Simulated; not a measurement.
# Eu2Si2K2S8, PBE: a self-consistent calculation at fixed positions

Program: an electronic-structure code (development build), plane waves with its own PAW datasets. The cell is strained, with displaced atoms. It was generated, and needn't be a real material.

## Input

Lengths are in Å, energies in eV and positions fractional. Keys for the starting density, mixing and convergence are left out.

```yaml
crystal:
  lattice:
    - [6.308961, -0.031023, 0.273719]
    - [-0.031776, 6.474367, -0.008708]
    - [-2.227741, 0.001874, 8.241841]
  atoms:
    - { symbol: Eu, position: [0.299706, 0.221673, 0.435715] }
    - { symbol: Eu, position: [0.726701, 0.754083, 0.573976] }
    - { symbol: Si, position: [0.702044, 0.199397, 0.325286] }
    - { symbol: Si, position: [0.269182, 0.644266, 0.664463] }
    - { symbol: K, position: [0.21349, 0.196687, 0.913776] }
    - { symbol: K, position: [0.800649, 0.684805, 0.089185] }
    - { symbol: S, position: [0.474189, 0.951926, 0.737657] }
    - { symbol: S, position: [0.535697, 0.455339, 0.307138] }
    - { symbol: S, position: [0.509808, 0.415782, 0.70483] }
    - { symbol: S, position: [0.471606, 0.960901, 0.278241] }
    - { symbol: S, position: [0.90492, 0.187663, 0.163716] }
    - { symbol: S, position: [0.088958, 0.667846, 0.834249] }
    - { symbol: S, position: [0.078699, 0.646396, 0.431677] }
    - { symbol: S, position: [0.903361, 0.148743, 0.566043] }
kpoints:
  mp_grid: { grid: [3, 3, 2], shift: [0.0, 0.0, 0.5] }
magnetization:
  spin_polarized: false
scf:
  occupations: { method: fermi_dirac }
  lower_state_search: "off"
hamiltonian:
  pseudopotentials: { kind: paw }
  xc: pbe
basis:
  ecutwfc: 420
```

## Result

- Free energy: -29100.6418 eV per cell, -2078.6173 eV per atom (its zero depends on the PAW datasets)
- Energy extrapolated to zero smearing: -29099.8227 eV per cell
- Valence electrons: 108
- k-points at the start of the run: 9
- Spin: not polarised

Electrons near each atom are the smooth valence density's integral over a sphere (radii in Å: Eu 1.40, Si 1.40, K 1.40, S 1.32). The spheres may overlap, only waves up to 11 Å⁻¹ are summed, and the values aren't ionic charges.

| Atom | Electrons |
|---|---|
| Eu 1 | 14.84 |
| Eu 2 | 14.72 |
| Si 3 | 4.52 |
| Si 4 | 4.17 |
| K 5 | 7.85 |
| K 6 | 7.83 |
| S 7 | 5.34 |
| S 8 | 5.67 |
| S 9 | 5.48 |
| S 10 | 5.54 |
| S 11 | 5.44 |
| S 12 | 5.49 |
| S 13 | 5.45 |
| S 14 | 5.41 |

Long-wave Fourier components of the smooth valence density, as its integral over the cell times exp(-iG·r), in electrons:

| h k l | d, Å | Re | Im |
|---|---|---|---|
| 0 0 1 | 8.331 | -26.6 | 0.80 |
| 0 1 0 | 6.474 | 1.47 | -2.08 |
| 1 0 0 | 6.162 | -6.40 | 0.63 |
| 1 0 -1 | 5.571 | 6.76 | -1.18 |
| 0 1 -1 | 5.117 | 10.4 | 1.70 |
| 0 1 1 | 5.107 | -12.7 | -0.31 |
| 1 0 1 | 4.505 | 12.3 | -0.24 |
| 1 -1 0 | 4.486 | 21.8 | -6.21 |
| 1 1 0 | 4.441 | -26.1 | 1.62 |
| 1 -1 -1 | 4.239 | -6.20 | -2.87 |
| 1 1 -1 | 4.207 | 9.40 | -5.06 |
| 0 0 2 | 4.165 | 6.71 | 0.09 |
| 1 0 -2 | 3.866 | -18.6 | 2.34 |
| 1 -1 1 | 3.712 | -12.5 | 0.26 |

This state isn't known to be the ground state.
